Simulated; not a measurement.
# Cu2Sb2, PBE +U: a self-consistent calculation at fixed positions

Program: an electronic-structure code (development build), plane waves with its own PAW datasets. The cell is a known structure type with other elements put in, at an estimated volume. It was generated, and needn't be a real material.

## Input

Lengths are in Å, energies in eV and positions fractional. Keys for the starting density, mixing and convergence are left out.

```yaml
crystal:
  lattice:
    - [5.54597811, 2.77298905, 2.77298905]
    - [2.77298905, 5.54597811, 2.77298905]
    - [2.77298905, 2.77298905, 5.54597811]
  atoms:
    - { symbol: Cu, position: [0.0, 0.0, 0.0], spin: 2.0 }
    - { symbol: Cu, position: [0.5, 0.5, 0.5], spin: 2.0 }
    - { symbol: Sb, position: [0.25, 0.25, 0.25] }
    - { symbol: Sb, position: [0.75, 0.75, 0.75] }
kpoints:
  mp_grid: { grid: [5, 5, 5], shift: [0.0, 0.0, 0.0] }
magnetization:
  spin_polarized: true
scf:
  occupations: { method: gaussian, width: 0.0223 }
hamiltonian:
  pseudopotentials: { kind: paw }
  xc: pbe
  hubbard:
    projectors: all-electron-ortho-atomic
    sites: [{ species: Cu, l: d, u_eff: 3.49 }]
basis:
  ecutwfc: 420
```

## Result

- Free energy: -26217.8174 eV per cell, -6554.4544 eV per atom (its zero depends on the PAW datasets)
- Energy extrapolated to zero smearing: -26217.8172 eV per cell
- Valence electrons: 68
- k-points at the start of the run: 19
- Spin: collinear, with every site's spin moment under 0.01 μB

Electrons near each atom are the smooth valence density's integral over a sphere (radii in Å: Cu 1.40, Sb 1.40). The spheres may overlap, only waves up to 11 Å⁻¹ are summed, and the values aren't ionic charges.

| Atom | Electrons |
|---|---|
| Cu 1 | 18.43 |
| Cu 2 | 18.43 |
| Sb 3 | 12.96 |
| Sb 4 | 12.96 |

Long-wave Fourier components of the smooth valence density, as its integral over the cell times exp(-iG·r), in electrons:

| h k l | d, Å | Re | Im |
|---|---|---|---|
| 0 1 1 | 3.202 | 11.4 | 0.00 |
| 1 0 1 | 3.202 | 11.4 | 0.00 |
| 1 1 0 | 3.202 | 11.4 | 0.00 |
| 2 2 2 | 3.202 | 11.4 | 0.00 |
| 2 1 1 | 2.773 | 44.5 | 0.00 |
| 1 1 2 | 2.773 | 44.5 | 0.00 |
| 1 2 1 | 2.773 | 44.5 | 0.00 |
| 1 0 -1 | 1.961 | 33.9 | 0.00 |
| 1 -1 0 | 1.961 | 33.9 | 0.00 |
| 0 1 -1 | 1.961 | 33.9 | 0.00 |
| 2 3 3 | 1.961 | 33.9 | 0.00 |
| 3 2 3 | 1.961 | 33.9 | 0.00 |
| 3 3 2 | 1.961 | 33.9 | 0.00 |
| 2 0 0 | 1.672 | 10.2 | 0.00 |

This state isn't known to be the ground state.
